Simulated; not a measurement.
# CrCaF6, PBE +U: a self-consistent calculation at fixed positions

Program: an electronic-structure code (development build), plane waves with its own PAW datasets. The cell is a slab in vacuum. It was generated, and needn't be a real material.

## Input

Lengths are in Å, energies in eV and positions fractional. Keys for the starting density, mixing and convergence are left out.

```yaml
crystal:
  lattice:
    - [5.40444, 0.0, 0.0]
    - [2.766514, -4.620613, 0.0]
    - [0.0, 0.0, 13.352131]
  atoms:
    - { symbol: Cr, position: [0.953916, 0.941231, 0.044196], spin: -3.0 }
    - { symbol: Ca, position: [0.299411, 0.245975, 0.213936] }
    - { symbol: F, position: [0.39573, 0.843621, 0.305713] }
    - { symbol: F, position: [0.926206, 0.569994, 0.328737] }
    - { symbol: F, position: [0.611372, 0.337213, 0.331082] }
    - { symbol: F, position: [0.223338, 0.647306, 0.112193] }
    - { symbol: F, position: [0.662318, 0.924681, 0.131466] }
    - { symbol: F, position: [0.017669, 0.228482, 0.130292] }
kpoints:
  mp_grid: { grid: [4, 4, 1], shift: [0.5, 0.5, 0.0] }
magnetization:
  spin_polarized: true
scf:
  occupations: { method: fermi_dirac }
hamiltonian:
  pseudopotentials: { kind: paw }
  xc: pbe
  hubbard:
    projectors: all-electron-ortho-atomic
    sites: [{ species: Cr, l: d, u_eff: 4.63 }]
basis:
  ecutwfc: 420
```

## Result

- Free energy: -10040.5073 eV per cell, -1255.0634 eV per atom (its zero depends on the PAW datasets)
- Valence electrons: 66
- Spin: collinear
- Total spin moment of the cell: about -2.0 μB

Electrons near each atom are the smooth valence density's integral over a sphere (radii in Å: Cr 1.40, Ca 1.40, F 0.96). The spheres may overlap, only waves up to 11 Å⁻¹ are summed, and the values aren't ionic charges. The spin moments are the program's own, from other spheres that don't overlap.

| Atom | Electrons | Spin moment, μB |
|---|---|---|
| Cr 1 | 13.44 | -2.74 |
| Ca 2 | 8.77 | 0.00 |
| F 3 | 6.44 | 0.58 |
| F 4 | 6.41 | 0.63 |
| F 5 | 6.39 | 0.67 |
| F 6 | 6.76 | 0.01 |
| F 7 | 6.71 | 0.01 |
| F 8 | 6.74 | 0.01 |

Eigenvalues of the Hubbard occupation matrices (spin up; spin down):

- Cr 1 3d: 0.03 0.05 0.05 0.06 0.12; 0.18 0.95 0.97 0.98 0.99

Long-wave Fourier components of the smooth valence density, as its integral over the cell times exp(-iG·r), in electrons:

| h k l | d, Å | Re | Im |
|---|---|---|---|
| 0 0 1 | 13.352 | 20.6 | -46.6 |
| 0 0 2 | 6.676 | -9.24 | -15.0 |
| 1 1 0 | 4.693 | 0.93 | 6.02 |
| 1 0 0 | 4.637 | 8.50 | -2.31 |
| 0 1 0 | 4.621 | 7.90 | 1.09 |
| 0 0 3 | 4.451 | 7.42 | -12.4 |
| 1 1 1 | 4.428 | 6.77 | 14.9 |
| 1 1 -1 | 4.428 | 6.15 | 4.31 |
| 1 0 1 | 4.380 | 10.0 | -1.87 |
| 1 0 -1 | 4.380 | 17.9 | -2.31 |
| 0 1 1 | 4.367 | 12.1 | 2.52 |
| 0 1 -1 | 4.367 | 17.0 | 4.18 |
| 1 1 2 | 3.840 | 21.8 | 7.72 |
| 1 1 -2 | 3.840 | 5.85 | 8.84 |

This state isn't known to be the ground state.
